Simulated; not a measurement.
# SC3N3OH7, PBE: a self-consistent calculation at fixed positions

Program: an electronic-structure code (development build), plane waves with its own PAW datasets. The system is an isolated atom, molecule or cluster in a periodic box.

## Input

Lengths are in Å, energies in eV and positions fractional. Keys for the starting density, mixing and convergence are left out.

```yaml
crystal:
  lattice:
    - [13.513982, 0.0, 0.0]
    - [0.0, 13.189839, 0.0]
    - [0.0, 0.0, 13.523636]
  atoms:
    - { symbol: S, position: [0.670267684, 0.448472968, 0.352930934] }
    - { symbol: C, position: [0.610455636, 0.443922802, 0.470958988] }
    - { symbol: "N", position: [0.629246401, 0.51464543, 0.528485368] }
    - { symbol: O, position: [0.543522312, 0.369003026, 0.491240483] }
    - { symbol: "N", position: [0.455826871, 0.393447207, 0.445795102] }
    - { symbol: "N", position: [0.388348995, 0.431349656, 0.520403955] }
    - { symbol: C, position: [0.41685926, 0.542636087, 0.526657155] }
    - { symbol: C, position: [0.412472631, 0.587665625, 0.609716499] }
    - { symbol: H, position: [0.637564849, 0.541752548, 0.320789483] }
    - { symbol: H, position: [0.678981365, 0.565921371, 0.521257303] }
    - { symbol: H, position: [0.421703472, 0.32890774, 0.419675775] }
    - { symbol: H, position: [0.321018635, 0.42920533, 0.494378476] }
    - { symbol: H, position: [0.430817472, 0.583171434, 0.459666962] }
    - { symbol: H, position: [0.394055101, 0.550512391, 0.679210517] }
    - { symbol: H, position: [0.428301986, 0.67109226, 0.609837066] }
kpoints:
  mp_grid: { grid: [1, 1, 1], shift: [0.0, 0.0, 0.0] }
magnetization:
  spin_polarized: false
scf:
  occupations: { method: fermi_dirac }
  lower_state_search: "off"
hamiltonian:
  pseudopotentials: { kind: paw }
  xc: pbe
basis:
  ecutwfc: 420
```

## Result

- Free energy: -3480.1650 eV per cell, -232.0110 eV per atom (its zero depends on the PAW datasets)
- Energy extrapolated to zero smearing: -3480.1650 eV per cell
- Valence electrons: 46
- k-points at the start of the run: 1
- Spin: not polarised

Electrons near each atom are the smooth valence density's integral over a sphere (radii in Å: S 1.32, C 1.06, N 1.02, O 0.95, H 0.66). The spheres may overlap, only waves up to 11 Å⁻¹ are summed, and the values aren't ionic charges.

| Atom | Electrons |
|---|---|
| S 1 | 5.66 |
| C 2 | 5.11 |
| N 3 | 5.53 |
| O 4 | 6.03 |
| N 5 | 5.59 |
| N 6 | 5.45 |
| C 7 | 4.75 |
| C 8 | 4.68 |
| H 9 | 0.73 |
| H 10 | 1.06 |
| H 11 | 0.95 |
| H 12 | 1.04 |
| H 13 | 0.90 |
| H 14 | 0.86 |
| H 15 | 0.83 |

Long-wave Fourier components of the smooth valence density, as its integral over the cell times exp(-iG·r), in electrons:

| h k l | d, Å | Re | Im |
|---|---|---|---|
| 0 0 1 | 13.524 | -39.5 | -2.48 |
| 1 0 0 | 13.514 | -34.8 | 3.13 |
| 0 1 0 | 13.190 | -38.7 | -8.13 |
| 1 0 1 | 9.559 | 36.9 | -0.96 |
| 1 0 -1 | 9.559 | 24.3 | -2.17 |
| 0 1 1 | 9.442 | 28.2 | 10.0 |
| 0 1 -1 | 9.442 | 38.2 | 5.65 |
| 1 1 0 | 9.439 | 31.1 | 3.25 |
| 1 -1 0 | 9.439 | 26.6 | -10.2 |
| 1 1 1 | 7.740 | -28.4 | -5.30 |
| 1 1 -1 | 7.740 | -24.7 | -4.25 |
| 1 -1 1 | 7.740 | -33.4 | 8.21 |
| 1 -1 -1 | 7.740 | -14.5 | 9.01 |
| 0 0 2 | 6.762 | 25.7 | 1.96 |

This state isn't known to be the ground state.
